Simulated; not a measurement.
# BaO, r2SCAN: a self-consistent calculation at fixed positions

Program: an electronic-structure code (development build), plane waves with its own PAW datasets. The cell matches entry 9008599 of the Crystallography Open Database, at 1.019 times its volume per atom.

## Input

Lengths are in Å, energies in eV and positions fractional. Keys for the starting density, mixing and convergence are left out.

```yaml
crystal:
  lattice:
    - [0.0, 2.778578, 2.778578]
    - [2.778578, 0.0, 2.778578]
    - [2.778578, 2.778578, 0.0]
  atoms:
    - { symbol: Ba, position: [0.0, 0.0, 0.0], spin: 0.5 }
    - { symbol: O, position: [0.5, 0.5, 0.5], spin: 0.5 }
kpoints:
  mp_grid: { grid: [6, 6, 6], shift: [0.0, 0.0, 0.0] }
magnetization:
  spin_polarized: true
scf:
  occupations: { method: fermi_dirac, width: 0.0373 }
hamiltonian:
  pseudopotentials: { kind: paw }
  xc: r2scan
basis:
  ecutwfc: 500
total_charge: -1.0
```

## Result

- Free energy: -6524.3669 eV per cell, -3262.1834 eV per atom (its zero depends on the PAW datasets)
- Energy extrapolated to zero smearing: -6524.3644 eV per cell
- Valence electrons: 17
- k-points at the start of the run: 16
- Spin: collinear, with every site's spin moment under 0.01 μB

Electrons near each atom are the smooth valence density's integral over a sphere (radii in Å: Ba 1.40, O 0.95). The spheres may overlap, only waves up to 11 Å⁻¹ are summed, and the values aren't ionic charges.

| Atom | Electrons |
|---|---|
| Ba 1 | 7.69 |
| O 2 | 5.67 |

Long-wave Fourier components of the smooth valence density, as its integral over the cell times exp(-iG·r), in electrons:

| h k l | d, Å | Re | Im |
|---|---|---|---|
| 0 0 1 | 3.208 | -0.91 | 0.00 |
| 0 1 0 | 3.208 | -0.91 | 0.00 |
| 1 0 0 | 3.208 | -0.91 | 0.00 |
| 1 1 1 | 3.208 | -0.91 | 0.00 |
| 0 1 1 | 2.779 | 7.26 | 0.00 |
| 1 0 1 | 2.779 | 7.26 | 0.00 |
| 1 1 0 | 2.779 | 7.26 | 0.00 |
| 0 1 -1 | 1.965 | 3.77 | 0.00 |
| 1 0 -1 | 1.965 | 3.77 | 0.00 |
| 1 1 2 | 1.965 | 3.77 | 0.00 |
| 1 -1 0 | 1.965 | 3.77 | 0.00 |
| 1 2 1 | 1.965 | 3.77 | 0.00 |
| 2 1 1 | 1.965 | 3.77 | 0.00 |
| 1 1 -1 | 1.675 | -2.10 | 0.00 |

This state isn't known to be the ground state.
